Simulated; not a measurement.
# Cd2Y2Cl12, PBE: a self-consistent calculation at fixed positions

Program: an electronic-structure code (development build), plane waves with its own PAW datasets. The cell is a known structure type with other elements put in, at an estimated volume. It was generated, and needn't be a real material.

## Input

Lengths are in Å, energies in eV and positions fractional. Keys for the starting density, mixing and convergence are left out.

```yaml
crystal:
  lattice:
    - [6.361893, 0.0, 0.0]
    - [0.0, 6.361893, 0.0]
    - [0.0, 0.0, 9.436098]
  atoms:
    - { symbol: Cd, position: [0.0, 0.0, 0.5] }
    - { symbol: Cd, position: [0.0, 0.0, 0.0] }
    - { symbol: "Y", position: [0.5, 0.5, 0.75] }
    - { symbol: "Y", position: [0.5, 0.5, 0.25] }
    - { symbol: Cl, position: [0.2, 0.262, 0.3224] }
    - { symbol: Cl, position: [0.738, 0.2, 0.8224] }
    - { symbol: Cl, position: [0.8, 0.738, 0.3224] }
    - { symbol: Cl, position: [0.262, 0.8, 0.8224] }
    - { symbol: Cl, position: [0.8, 0.738, 0.6776] }
    - { symbol: Cl, position: [0.262, 0.8, 0.1776] }
    - { symbol: Cl, position: [0.2, 0.262, 0.6776] }
    - { symbol: Cl, position: [0.738, 0.2, 0.1776] }
    - { symbol: Cl, position: [0.351, 0.693, 0.5] }
    - { symbol: Cl, position: [0.307, 0.351, 0.0] }
    - { symbol: Cl, position: [0.649, 0.307, 0.5] }
    - { symbol: Cl, position: [0.693, 0.649, 0.0] }
kpoints:
  mp_grid: { grid: [3, 3, 2], shift: [0.0, 0.0, 0.0] }
magnetization:
  spin_polarized: false
scf:
  occupations: { method: fermi_dirac, width: 0.0759 }
  lower_state_search: "off"
hamiltonian:
  pseudopotentials: { kind: paw }
  xc: pbe
basis:
  ecutwfc: 420
```

## Result

- Free energy: -37180.8892 eV per cell, -2323.8056 eV per atom (its zero depends on the PAW datasets)
- Energy extrapolated to zero smearing: -37180.7657 eV per cell
- Valence electrons: 146
- k-points at the start of the run: 6
- Spin: not polarised

Electrons near each atom are the smooth valence density's integral over a sphere (radii in Å: Cd 1.40, Y 1.40, Cl 1.28). The spheres may overlap, only waves up to 11 Å⁻¹ are summed, and the values aren't ionic charges.

| Atom | Electrons |
|---|---|
| Cd 1 | 18.40 |
| Cd 2 | 18.40 |
| Y 3 | 8.94 |
| Y 4 | 8.94 |
| Cl 5 | 6.20 |
| Cl 6 | 6.20 |
| Cl 7 | 6.20 |
| Cl 8 | 6.20 |
| Cl 9 | 6.20 |
| Cl 10 | 6.20 |
| Cl 11 | 6.20 |
| Cl 12 | 6.20 |
| Cl 13 | 6.18 |
| Cl 14 | 6.18 |
| Cl 15 | 6.18 |
| Cl 16 | 6.18 |

Long-wave Fourier components of the smooth valence density, as its integral over the cell times exp(-iG·r), in electrons:

| h k l | d, Å | Re | Im |
|---|---|---|---|
| 0 1 0 | 6.362 | 12.2 | 0.00 |
| 1 0 0 | 6.362 | 12.2 | 0.00 |
| 0 1 1 | 5.275 | 1.08 | 0.00 |
| 0 1 -1 | 5.275 | 1.08 | 0.00 |
| 1 0 1 | 5.275 | -1.08 | 0.00 |
| 1 0 -1 | 5.275 | -1.08 | 0.00 |
| 0 0 2 | 4.718 | 13.0 | 0.00 |
| 1 1 0 | 4.498 | 50.3 | 0.00 |
| 1 -1 0 | 4.498 | 50.3 | 0.00 |
| 1 1 1 | 4.061 | 1.59 | 0.00 |
| 1 1 -1 | 4.061 | 1.59 | 0.00 |
| 1 -1 1 | 4.061 | -1.59 | 0.00 |
| 1 -1 -1 | 4.061 | -1.59 | 0.00 |
| 0 1 2 | 3.790 | 32.2 | 0.00 |

This state isn't known to be the ground state.
